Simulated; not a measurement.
# KCaF6, r2SCAN: a self-consistent calculation at fixed positions

Program: an electronic-structure code (development build), plane waves with its own PAW datasets. The cell is a known structure type with other elements put in, then strained and with its atoms displaced. It was generated, and needn't be a real material.

## Input

Lengths are in Å, energies in eV and positions fractional. Keys for the starting density, mixing and convergence are left out.

```yaml
crystal:
  lattice:
    - [3.019552, 4.903312, 0.055796]
    - [-2.979826, 4.880376, -0.00606]
    - [0.041446, -3.235842, 5.092221]
  atoms:
    - { symbol: K, position: [0.01653, 0.007754, 0.01973] }
    - { symbol: Ca, position: [0.467019, 0.520387, 0.490324] }
    - { symbol: F, position: [0.193211, 0.615364, 0.744051] }
    - { symbol: F, position: [0.916025, 0.234279, 0.789745] }
    - { symbol: F, position: [0.647998, 0.914085, 0.784318] }
    - { symbol: F, position: [0.790095, 0.35941, 0.21247] }
    - { symbol: F, position: [0.080828, 0.781135, 0.232534] }
    - { symbol: F, position: [0.376268, 0.08234, 0.211991] }
kpoints:
  mp_grid: { grid: [4, 4, 4], shift: [0.0, 0.5, 0.0] }
magnetization:
  spin_polarized: false
scf:
  occupations: { method: fermi_dirac }
  lower_state_search: "off"
hamiltonian:
  pseudopotentials: { kind: paw }
  xc: r2scan
basis:
  ecutwfc: 500
```

## Result

- Free energy: -8216.2162 eV per cell, -1027.0270 eV per atom (its zero depends on the PAW datasets)
- Energy extrapolated to zero smearing: -8215.9749 eV per cell
- Valence electrons: 61
- k-points at the start of the run: 32
- Spin: not polarised

Electrons near each atom are the smooth valence density's integral over a sphere (radii in Å: K 1.40, Ca 1.40, F 0.96). The spheres may overlap, only waves up to 11 Å⁻¹ are summed, and the values aren't ionic charges.

| Atom | Electrons |
|---|---|
| K 1 | 8.66 |
| Ca 2 | 8.23 |
| F 3 | 6.56 |
| F 4 | 6.53 |
| F 5 | 6.56 |
| F 6 | 6.57 |
| F 7 | 6.58 |
| F 8 | 6.59 |

Long-wave Fourier components of the smooth valence density, as its integral over the cell times exp(-iG·r), in electrons:

| h k l | d, Å | Re | Im |
|---|---|---|---|
| 0 0 1 | 5.108 | 5.99 | -1.25 |
| 1 0 0 | 4.900 | 6.22 | -1.30 |
| 0 1 0 | 4.817 | 3.63 | -0.03 |
| 1 1 -1 | 4.646 | 4.01 | -0.75 |
| 0 1 -1 | 4.268 | 18.0 | -1.53 |
| 1 0 -1 | 4.219 | 16.9 | 2.12 |
| 1 1 0 | 4.142 | 14.8 | 0.91 |
| 1 0 1 | 3.104 | 7.70 | 3.23 |
| 0 1 1 | 3.044 | 9.74 | -4.51 |
| 1 1 -2 | 3.002 | 8.80 | -1.25 |
| 1 -1 0 | 2.999 | -5.44 | 1.75 |
| 2 1 -1 | 2.874 | -1.77 | 1.80 |
| 1 2 -1 | 2.856 | -6.96 | -0.81 |
| 0 1 -2 | 2.641 | -2.97 | 0.13 |

This state isn't known to be the ground state.
